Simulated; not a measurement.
# ReHg6, a composed functional: a self-consistent calculation at fixed positions

Program: an electronic-structure code (development build), plane waves with its own PAW datasets. The cell is a known structure type with other elements put in, at an estimated volume. It was generated, and needn't be a real material.

## Input

Lengths are in Å, energies in eV and positions fractional. Keys for the starting density, mixing and convergence are left out.

```yaml
crystal:
  lattice:
    - [3.00840682, 5.21071037, 0.0]
    - [-3.00840682, 5.21071037, 0.0]
    - [-3.00840682, 1.73690048, 5.49498748]
  atoms:
    - { symbol: Re, position: [0.0, 0.0, 0.0] }
    - { symbol: Hg, position: [0.375, 0.84, 0.24] }
    - { symbol: Hg, position: [0.785, 0.135, 0.24] }
    - { symbol: Hg, position: [0.08, 0.545, 0.24] }
    - { symbol: Hg, position: [0.625, 0.16, 0.76] }
    - { symbol: Hg, position: [0.215, 0.865, 0.76] }
    - { symbol: Hg, position: [0.92, 0.455, 0.76] }
kpoints:
  mp_grid: { grid: [4, 4, 4], shift: [0.0, 0.0, 0.5] }
magnetization:
  spin_polarized: false
scf:
  occupations: { method: fermi_dirac }
  lower_state_search: "off"
hamiltonian:
  pseudopotentials: { kind: paw }
  xc: { exchange: slater, correlation: pbe }
basis:
  ecutwfc: 420
```

## Result

- Free energy: -91075.2302 eV per cell, -13010.7472 eV per atom (its zero depends on the PAW datasets)
- Energy extrapolated to zero smearing: -91075.1826 eV per cell
- Valence electrons: 135
- k-points at the start of the run: 12
- Spin: not polarised

Electrons near each atom are the smooth valence density's integral over a sphere (radii in Å: Re 1.40, Hg 1.40). The spheres may overlap, only waves up to 11 Å⁻¹ are summed, and the values aren't ionic charges.

| Atom | Electrons |
|---|---|
| Re 1 | 15.84 |
| Hg 2 | 18.88 |
| Hg 3 | 18.88 |
| Hg 4 | 18.88 |
| Hg 5 | 18.88 |
| Hg 6 | 18.88 |
| Hg 7 | 18.88 |

Long-wave Fourier components of the smooth valence density, as its integral over the cell times exp(-iG·r), in electrons:

| h k l | d, Å | Re | Im |
|---|---|---|---|
| 0 0 1 | 5.495 | 19.0 | 0.00 |
| 0 1 1 | 4.968 | 24.8 | 0.00 |
| 1 0 0 | 4.968 | 24.8 | 0.00 |
| 1 1 0 | 4.968 | 24.8 | 0.00 |
| 0 1 0 | 4.404 | 18.7 | 0.00 |
| 1 0 -1 | 4.404 | 18.7 | 0.00 |
| 1 1 1 | 4.404 | 18.7 | 0.00 |
| 0 1 2 | 3.232 | 3.88 | 0.00 |
| 1 0 1 | 3.232 | 3.88 | 0.00 |
| 1 1 -1 | 3.232 | 3.88 | 0.00 |
| 1 2 1 | 3.008 | -26.6 | 0.00 |
| 1 -1 -1 | 3.008 | -26.6 | 0.00 |
| 2 1 0 | 3.008 | -26.6 | 0.00 |
| 1 1 2 | 2.786 | -0.87 | 0.00 |

This state isn't known to be the ground state.
